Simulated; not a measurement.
# Ta2Se4Pb2, a composed functional: a self-consistent calculation at fixed positions

Program: an electronic-structure code (development build), plane waves with its own PAW datasets. The cell is a slab in vacuum. It was generated, and needn't be a real material.

## Input

Lengths are in Å, energies in eV and positions fractional. Keys for the starting density, mixing and convergence are left out.

```yaml
crystal:
  lattice:
    - [9.243626, 0.0, 0.0]
    - [-0.094055, 3.409969, 0.0]
    - [0.0, 0.0, 17.777791]
  atoms:
    - { symbol: Ta, position: [0.517799, 0.1708, 0.062247] }
    - { symbol: Ta, position: [0.52331, 0.788627, 0.214716] }
    - { symbol: Se, position: [0.298373, 0.683395, 0.097996] }
    - { symbol: Se, position: [0.330065, 0.239522, 0.271154] }
    - { symbol: Se, position: [0.713986, 0.733954, 0.112901] }
    - { symbol: Se, position: [0.676658, 0.307671, 0.281443] }
    - { symbol: Pb, position: [0.007768, 0.695522, 0.120743] }
    - { symbol: Pb, position: [0.036754, 0.277809, 0.276368] }
kpoints:
  mp_grid: { grid: [2, 5, 1], shift: [0.5, 0.0, 0.0] }
magnetization:
  spin_polarized: false
scf:
  occupations: { method: fermi_dirac }
  lower_state_search: "off"
hamiltonian:
  pseudopotentials: { kind: paw }
  xc: { exchange: b88, correlation: lda }
basis:
  ecutwfc: 420
```

## Result

- Free energy: -66276.7948 eV per cell, -8284.5993 eV per atom (its zero depends on the PAW datasets)
- Energy extrapolated to zero smearing: -66276.7237 eV per cell
- Valence electrons: 118
- k-points at the start of the run: 5
- Spin: not polarised

Electrons near each atom are the smooth valence density's integral over a sphere (radii in Å: Ta 1.40, Se 1.40, Pb 1.40). The spheres may overlap, only waves up to 11 Å⁻¹ are summed, and the values aren't ionic charges.

| Atom | Electrons |
|---|---|
| Ta 1 | 11.03 |
| Ta 2 | 11.21 |
| Se 3 | 15.09 |
| Se 4 | 15.14 |
| Se 5 | 15.29 |
| Se 6 | 15.18 |
| Pb 7 | 12.08 |
| Pb 8 | 12.00 |

Long-wave Fourier components of the smooth valence density, as its integral over the cell times exp(-iG·r), in electrons:

| h k l | d, Å | Re | Im |
|---|---|---|---|
| 0 0 1 | 17.778 | 41.8 | -90.7 |
| 1 0 0 | 9.240 | -20.4 | 0.06 |
| 0 0 2 | 8.889 | -35.1 | -41.5 |
| 1 0 1 | 8.199 | -9.70 | 13.6 |
| 1 0 -1 | 8.199 | -10.3 | -13.5 |
| 1 0 2 | 6.406 | 3.70 | 6.89 |
| 1 0 -2 | 6.406 | 1.52 | -7.42 |
| 0 0 3 | 5.926 | -2.39 | -0.99 |
| 1 0 3 | 4.988 | -1.62 | -4.73 |
| 1 0 -3 | 4.988 | -4.20 | -0.51 |
| 2 0 0 | 4.620 | -0.49 | -7.96 |
| 2 0 1 | 4.471 | -6.42 | 0.76 |
| 2 0 -1 | 4.471 | 7.93 | -0.97 |
| 0 0 4 | 4.444 | 1.44 | -37.8 |

This state isn't known to be the ground state.
